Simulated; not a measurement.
# Sb4, a composed functional: a self-consistent calculation at fixed positions

Program: an electronic-structure code (development build), plane waves with its own PAW datasets. The cell is a known structure type with other elements put in, then strained and with its atoms displaced. It was generated, and needn't be a real material.

## Input

Lengths are in Å, energies in eV and positions fractional. Keys for the starting density, mixing and convergence are left out.

```yaml
crystal:
  lattice:
    - [3.867727, 0.038223, -0.067926]
    - [1.873455, -6.160038, -0.09335]
    - [0.089671, -0.049606, -5.183737]
  atoms:
    - { symbol: Sb, position: [0.148007, 0.802407, 0.884728] }
    - { symbol: Sb, position: [0.416119, 0.178291, 0.473] }
    - { symbol: Sb, position: [0.774923, 0.224385, 0.146794] }
    - { symbol: Sb, position: [0.580537, 0.796664, 0.595376] }
kpoints:
  mp_grid: { grid: [3, 2, 2], shift: [0, 0, 0] }
magnetization:
  spin_polarized: false
scf:
  occupations: { method: fermi_dirac }
hamiltonian:
  pseudopotentials: { kind: paw }
  xc:
    exchange: pbe
    correlation: pbe
    exx: { coeff: 0.136, omega: 0.12 }
basis:
  ecutwfc: 420
```

## Result

The hybrid ran on the mesh above. Its free energy and density were then corrected to a 5×3×4 mesh, by adding the change that a PBE run showed between the two meshes.

- Free energy: -25939.9215 eV per cell, -6484.9804 eV per atom (its zero depends on the PAW datasets)
- Valence electrons: 60
- k-points at the start of the run: 8
- Spin: not polarised

Electrons near each atom are the smooth valence density's integral over a sphere (radii in Å: Sb 1.40). The spheres may overlap, only waves up to 11 Å⁻¹ are summed, and the values aren't ionic charges.

| Atom | Electrons |
|---|---|
| Sb 1 | 13.54 |
| Sb 2 | 13.66 |
| Sb 3 | 13.42 |
| Sb 4 | 13.74 |

Long-wave Fourier components of the smooth valence density, as its integral over the cell times exp(-iG·r), in electrons:

| h k l | d, Å | Re | Im |
|---|---|---|---|
| 0 1 0 | 6.177 | 15.5 | 0.21 |
| 0 0 1 | 5.181 | -5.53 | 3.15 |
| 0 1 1 | 4.008 | -26.3 | 4.20 |
| 0 1 -1 | 3.932 | 18.9 | 0.36 |
| 1 0 0 | 3.710 | -10.1 | 1.74 |
| 1 1 0 | 3.668 | 4.16 | 1.77 |
| 0 2 0 | 3.089 | -29.0 | 0.59 |
| 1 0 1 | 3.057 | 27.9 | 0.12 |
| 1 1 1 | 3.050 | 27.2 | -1.54 |
| 1 0 -1 | 2.978 | 10.3 | 1.48 |
| 1 1 -1 | 2.940 | 21.3 | 6.02 |
| 1 -1 0 | 2.847 | -10.5 | -4.53 |
| 1 2 0 | 2.791 | 6.54 | 1.00 |
| 0 2 1 | 2.676 | -7.88 | 3.61 |

This state isn't known to be the ground state.
